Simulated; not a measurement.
# Ti2O4, a composed functional: a self-consistent calculation at fixed positions

Program: an electronic-structure code (development build), plane waves with its own PAW datasets. The cell is strained, with displaced atoms. It was generated, and needn't be a real material.

## Input

Lengths are in Å, energies in eV and positions fractional. Keys for the starting density, mixing and convergence are left out.

```yaml
crystal:
  lattice:
    - [-0.015889, 3.894084, 0.009834]
    - [3.84916, -0.015889, -0.044601]
    - [1.97269, 1.926738, -4.929433]
  atoms:
    - { symbol: Ti, position: [0.987428, 0.004224, 0.936876] }
    - { symbol: Ti, position: [0.75426, 0.226345, 0.508736] }
    - { symbol: O, position: [0.200579, 0.259301, 0.566967] }
    - { symbol: O, position: [0.941411, 0.483819, 0.058764] }
    - { symbol: O, position: [0.521864, 0.994512, 0.92209] }
    - { symbol: O, position: [0.778557, 0.790098, 0.422052] }
kpoints:
  mp_grid: { grid: [5, 5, 4], shift: [0.0, 0.5, 0.5] }
magnetization:
  spin_polarized: false
scf:
  occupations: { method: fermi_dirac, width: 0.0307 }
  lower_state_search: "off"
hamiltonian:
  pseudopotentials: { kind: paw }
  xc: { exchange: { b88: 0.12, pbe: 0.88 }, correlation: pbe }
basis:
  ecutwfc: 420
```

## Result

- Free energy: -7278.3446 eV per cell, -1213.0574 eV per atom (its zero depends on the PAW datasets)
- Energy extrapolated to zero smearing: -7278.3446 eV per cell
- Valence electrons: 48
- k-points at the start of the run: 50
- Spin: not polarised

Electrons near each atom are the smooth valence density's integral over a sphere (radii in Å: Ti 1.40, O 0.95). The spheres may overlap, only waves up to 11 Å⁻¹ are summed, and the values aren't ionic charges.

| Atom | Electrons |
|---|---|
| Ti 1 | 12.01 |
| Ti 2 | 11.61 |
| O 3 | 5.77 |
| O 4 | 5.67 |
| O 5 | 5.73 |
| O 6 | 5.65 |

Long-wave Fourier components of the smooth valence density, as its integral over the cell times exp(-iG·r), in electrons:

| h k l | d, Å | Re | Im |
|---|---|---|---|
| 0 0 1 | 4.911 | -0.57 | 4.40 |
| 1 0 0 | 3.626 | 10.4 | 11.4 |
| 1 0 1 | 3.614 | 8.85 | -5.83 |
| 0 1 1 | 3.611 | 9.68 | 14.3 |
| 0 1 0 | 3.555 | 10.1 | -8.52 |
| 1 -1 0 | 2.748 | 0.00 | 3.34 |
| 1 1 1 | 2.726 | -0.37 | 0.04 |
| 0 1 2 | 2.522 | -2.16 | 4.45 |
| 1 0 -1 | 2.512 | 0.69 | -3.31 |
| 1 0 2 | 2.500 | 1.04 | 5.79 |
| 0 1 -1 | 2.466 | 0.19 | 0.69 |
| 0 0 2 | 2.455 | 19.9 | 4.56 |
| 1 -1 -1 | 2.419 | -0.49 | -3.55 |
| 1 1 2 | 2.397 | -2.56 | 2.80 |

This state isn't known to be the ground state.
